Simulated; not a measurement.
# ONF, a composed functional: a self-consistent calculation at fixed positions

Program: an electronic-structure code (development build), plane waves with its own PAW datasets. The system is an isolated atom, molecule or cluster in a periodic box.

## Input

Lengths are in Å, energies in eV and positions fractional. Keys for the starting density, mixing and convergence are left out.

```yaml
crystal:
  lattice:
    - [12.637756, 0.0, 0.0]
    - [0.0, 11.56824, 0.0]
    - [0.0, 0.0, 11.924642]
  atoms:
    - { symbol: O, position: [0.429255296, 0.531058866, 0.454925515] }
    - { symbol: "N", position: [0.479427743, 0.517926308, 0.545074485] }
    - { symbol: F, position: [0.570744704, 0.468941134, 0.539291191] }
kpoints:
  mp_grid: { grid: [1, 1, 1], shift: [0.0, 0.0, 0.0] }
magnetization:
  spin_polarized: false
scf:
  occupations: { method: fermi_dirac }
  lower_state_search: "off"
hamiltonian:
  pseudopotentials: { kind: paw }
  xc: { exchange: rpw86, correlation: lda }
basis:
  ecutwfc: 420
```

## Result

- Free energy: -1795.6053 eV per cell, -598.5351 eV per atom (its zero depends on the PAW datasets)
- Energy extrapolated to zero smearing: -1795.6053 eV per cell
- Valence electrons: 18
- k-points at the start of the run: 1
- Spin: not polarised

Electrons near each atom are the smooth valence density's integral over a sphere (radii in Å: O 0.95, N 1.02, F 0.96). The spheres may overlap, only waves up to 11 Å⁻¹ are summed, and the values aren't ionic charges.

| Atom | Electrons |
|---|---|
| O 1 | 5.81 |
| N 2 | 5.79 |
| F 3 | 6.88 |

Long-wave Fourier components of the smooth valence density, as its integral over the cell times exp(-iG·r), in electrons:

| h k l | d, Å | Re | Im |
|---|---|---|---|
| 1 0 0 | 12.638 | -16.3 | -0.24 |
| 0 0 1 | 11.925 | -16.9 | 1.36 |
| 0 1 0 | 11.568 | -17.3 | 0.37 |
| 1 0 1 | 8.673 | 14.1 | -1.14 |
| 1 0 -1 | 8.673 | 16.5 | 1.49 |
| 1 1 0 | 8.533 | 16.8 | -0.14 |
| 1 -1 0 | 8.533 | 14.5 | 0.58 |
| 0 1 1 | 8.303 | 16.7 | -1.64 |
| 0 1 -1 | 8.303 | 15.8 | 0.99 |
| 1 1 1 | 6.939 | -15.0 | 1.46 |
| 1 1 -1 | 6.939 | -16.6 | -1.14 |
| 1 -1 1 | 6.939 | -12.0 | 0.78 |
| 1 -1 -1 | 6.939 | -15.2 | -1.72 |
| 2 0 0 | 6.319 | 11.8 | 0.42 |

This state isn't known to be the ground state.
